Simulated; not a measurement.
# SeLu, Hartree-Fock: a self-consistent calculation at fixed positions

Program: an electronic-structure code (development build), plane waves with its own PAW datasets. The cell matches entry 1538176 of the Crystallography Open Database, at 1.042 times its volume per atom.

## Input

Lengths are in Å, energies in eV and positions fractional. Keys for the starting density, mixing and convergence are left out.

```yaml
crystal:
  lattice:
    - [0.0, 2.826075, 2.826075]
    - [2.826075, 0.0, 2.826075]
    - [2.826075, 2.826075, 0.0]
  atoms:
    - { symbol: Se, position: [0.5, 0.5, 0.5] }
    - { symbol: Lu, position: [0.0, 0.0, 0.0] }
kpoints:
  mp_grid: { grid: [3, 3, 3], shift: [0, 0, 0] }
magnetization:
  spin_polarized: false
scf:
  occupations: { method: fermi_dirac }
hamiltonian:
  pseudopotentials: { kind: paw }
  xc: hf
basis:
  ecutwfc: 420
```

## Result

The hybrid ran on the mesh above. Its free energy and density were then corrected to a 6×6×6 mesh, by adding the change that a PBE run showed between the two meshes.

- Free energy: -20040.8342 eV per cell, -10020.4171 eV per atom (its zero depends on the PAW datasets)
- Valence electrons: 41
- k-points at the start of the run: 4
- Spin: not polarised

Electrons near each atom are the smooth valence density's integral over a sphere (radii in Å: Se 1.40, Lu 1.40). The spheres may overlap, only waves up to 11 Å⁻¹ are summed, and the values aren't ionic charges.

| Atom | Electrons |
|---|---|
| Se 1 | 15.32 |
| Lu 2 | 22.76 |

Long-wave Fourier components of the smooth valence density, as its integral over the cell times exp(-iG·r), in electrons:

| h k l | d, Å | Re | Im |
|---|---|---|---|
| 0 0 1 | 3.263 | 6.39 | 0.00 |
| 0 1 0 | 3.263 | 6.39 | 0.00 |
| 1 0 0 | 3.263 | 6.39 | 0.00 |
| 1 1 1 | 3.263 | 6.39 | 0.00 |
| 0 1 1 | 2.826 | 27.0 | 0.00 |
| 1 0 1 | 2.826 | 27.0 | 0.00 |
| 1 1 0 | 2.826 | 27.0 | 0.00 |
| 1 2 1 | 1.998 | 20.3 | 0.00 |
| 2 1 1 | 1.998 | 20.3 | 0.00 |
| 0 1 -1 | 1.998 | 20.3 | 0.00 |
| 1 0 -1 | 1.998 | 20.3 | 0.00 |
| 1 1 2 | 1.998 | 20.3 | 0.00 |
| 1 -1 0 | 1.998 | 20.3 | 0.00 |
| 0 1 2 | 1.704 | 3.96 | 0.00 |

A later search on this cell and these settings reached a state 188 meV per atom lower, so the state above isn't the ground state.
